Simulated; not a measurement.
# V4O6, PBE: a self-consistent calculation at fixed positions

Program: an electronic-structure code (development build), plane waves with its own PAW datasets. The cell is strained, with displaced atoms. It was generated, and needn't be a real material.

## Input

Lengths are in Å, energies in eV and positions fractional. Keys for the starting density, mixing and convergence are left out.

```yaml
crystal:
  lattice:
    - [4.939831, 0.032256, 0.005011]
    - [-2.455858, 1.452095, 4.468608]
    - [-2.49785, -4.274533, -0.047091]
  atoms:
    - { symbol: V, position: [0.695286, 0.03161, 0.348546] }
    - { symbol: V, position: [0.312788, 0.464095, 0.180731] }
    - { symbol: V, position: [0.307267, 0.966519, 0.635166] }
    - { symbol: V, position: [0.685988, 0.527157, 0.834649] }
    - { symbol: O, position: [0.804631, 0.758754, 0.271301] }
    - { symbol: O, position: [0.213429, 0.730261, 0.952553] }
    - { symbol: O, position: [0.487256, 0.739601, 0.533974] }
    - { symbol: O, position: [0.18955, 0.255681, 0.757897] }
    - { symbol: O, position: [0.818101, 0.223834, 0.063383] }
    - { symbol: O, position: [0.512439, 0.234709, 0.460168] }
kpoints:
  mp_grid: { grid: [5, 4, 5], shift: [0.0, 0.5, 0.0] }
magnetization:
  spin_polarized: false
scf:
  occupations: { method: fermi_dirac, width: 0.1047 }
  lower_state_search: "off"
hamiltonian:
  pseudopotentials: { kind: paw }
  xc: pbe
basis:
  ecutwfc: 420
```

## Result

- Free energy: -15060.0317 eV per cell, -1506.0032 eV per atom (its zero depends on the PAW datasets)
- Energy extrapolated to zero smearing: -15059.8366 eV per cell
- Valence electrons: 88
- k-points at the start of the run: 50
- Spin: not polarised

Electrons near each atom are the smooth valence density's integral over a sphere (radii in Å: V 1.40, O 0.95). The spheres may overlap, only waves up to 11 Å⁻¹ are summed, and the values aren't ionic charges.

| Atom | Electrons |
|---|---|
| V 1 | 13.72 |
| V 2 | 13.75 |
| V 3 | 13.39 |
| V 4 | 12.95 |
| O 5 | 5.86 |
| O 6 | 5.80 |
| O 7 | 5.88 |
| O 8 | 5.79 |
| O 9 | 5.80 |
| O 10 | 5.88 |

Long-wave Fourier components of the smooth valence density, as its integral over the cell times exp(-iG·r), in electrons:

| h k l | d, Å | Re | Im |
|---|---|---|---|
| 0 1 0 | 4.455 | 0.42 | -0.41 |
| 1 0 -1 | 4.106 | 2.15 | 0.05 |
| 1 -1 0 | 4.060 | -0.04 | 2.90 |
| 0 0 1 | 4.032 | -3.84 | -1.64 |
| 0 1 -1 | 3.626 | -17.9 | 0.37 |
| 1 -1 -1 | 3.594 | -18.6 | 2.23 |
| 1 0 0 | 3.571 | -16.7 | -0.26 |
| 1 1 -1 | 2.654 | -18.8 | 0.09 |
| 1 -2 0 | 2.638 | -18.4 | 0.28 |
| 0 1 1 | 2.602 | -17.2 | -2.04 |
| 1 0 -2 | 2.475 | 16.5 | -0.37 |
| 2 -1 -1 | 2.470 | 17.0 | -0.68 |
| 1 -1 1 | 2.447 | 18.4 | 1.40 |
| 0 2 -1 | 2.286 | -1.43 | -0.96 |

This state isn't known to be the ground state.
